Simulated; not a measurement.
# BSi5, r2SCAN: a self-consistent calculation at fixed positions

Program: an electronic-structure code (development build), plane waves with its own PAW datasets. The system is an isolated atom, molecule or cluster in a periodic box.

## Input

Lengths are in Å, energies in eV and positions fractional. Keys for the starting density, mixing and convergence are left out.

```yaml
crystal:
  lattice:
    - [12.82118, 0.0, 0.0]
    - [0.0, 12.82118, 0.0]
    - [0.0, 0.0, 12.82118]
  atoms:
    - { symbol: B, position: [0.5, 0.5, 0.5] }
    - { symbol: Si, position: [0.5, 0.351867449, 0.589106531] }
    - { symbol: Si, position: [0.351867449, 0.5, 0.589106531] }
    - { symbol: Si, position: [0.5, 0.5, 0.329566079] }
    - { symbol: Si, position: [0.5, 0.648132551, 0.589106531] }
    - { symbol: Si, position: [0.648132551, 0.5, 0.589106531] }
kpoints:
  mp_grid: { grid: [1, 1, 1], shift: [0.0, 0.0, 0.0] }
magnetization:
  spin_polarized: false
scf:
  occupations: { method: fermi_dirac }
  lower_state_search: "off"
hamiltonian:
  pseudopotentials: { kind: paw }
  xc: r2scan
total_charge: -1
basis:
  ecutwfc: 500
```

## Result

- Free energy: -3343.3764 eV per cell, -557.2294 eV per atom (its zero depends on the PAW datasets)
- Energy extrapolated to zero smearing: -3343.1949 eV per cell
- Valence electrons: 24
- k-points at the start of the run: 1
- Spin: not polarised

Electrons near each atom are the smooth valence density's integral over a sphere (radii in Å: B 1.15, Si 1.40). The spheres may overlap, only waves up to 11 Å⁻¹ are summed, and the values aren't ionic charges.

| Atom | Electrons |
|---|---|
| B 1 | 2.77 |
| Si 2 | 2.91 |
| Si 3 | 2.91 |
| Si 4 | 2.76 |
| Si 5 | 2.91 |
| Si 6 | 2.91 |

Long-wave Fourier components of the smooth valence density, as its integral over the cell times exp(-iG·r), in electrons:

| h k l | d, Å | Re | Im |
|---|---|---|---|
| 0 0 1 | 12.821 | -17.8 | 4.87 |
| 0 1 0 | 12.821 | -19.0 | 0.00 |
| 1 0 0 | 12.821 | -19.0 | 0.00 |
| 0 1 1 | 9.066 | 14.0 | -2.93 |
| 0 1 -1 | 9.066 | 14.0 | 2.93 |
| 1 0 1 | 9.066 | 14.0 | -2.93 |
| 1 0 -1 | 9.066 | 14.0 | 2.93 |
| 1 1 0 | 9.066 | 14.7 | 0.00 |
| 1 -1 0 | 9.066 | 14.7 | 0.00 |
| 1 1 1 | 7.402 | -10.7 | 1.26 |
| 1 1 -1 | 7.402 | -10.7 | -1.26 |
| 1 -1 1 | 7.402 | -10.7 | 1.26 |
| 1 -1 -1 | 7.402 | -10.7 | -1.26 |
| 0 0 2 | 6.411 | 6.13 | -8.50 |

This state isn't known to be the ground state.
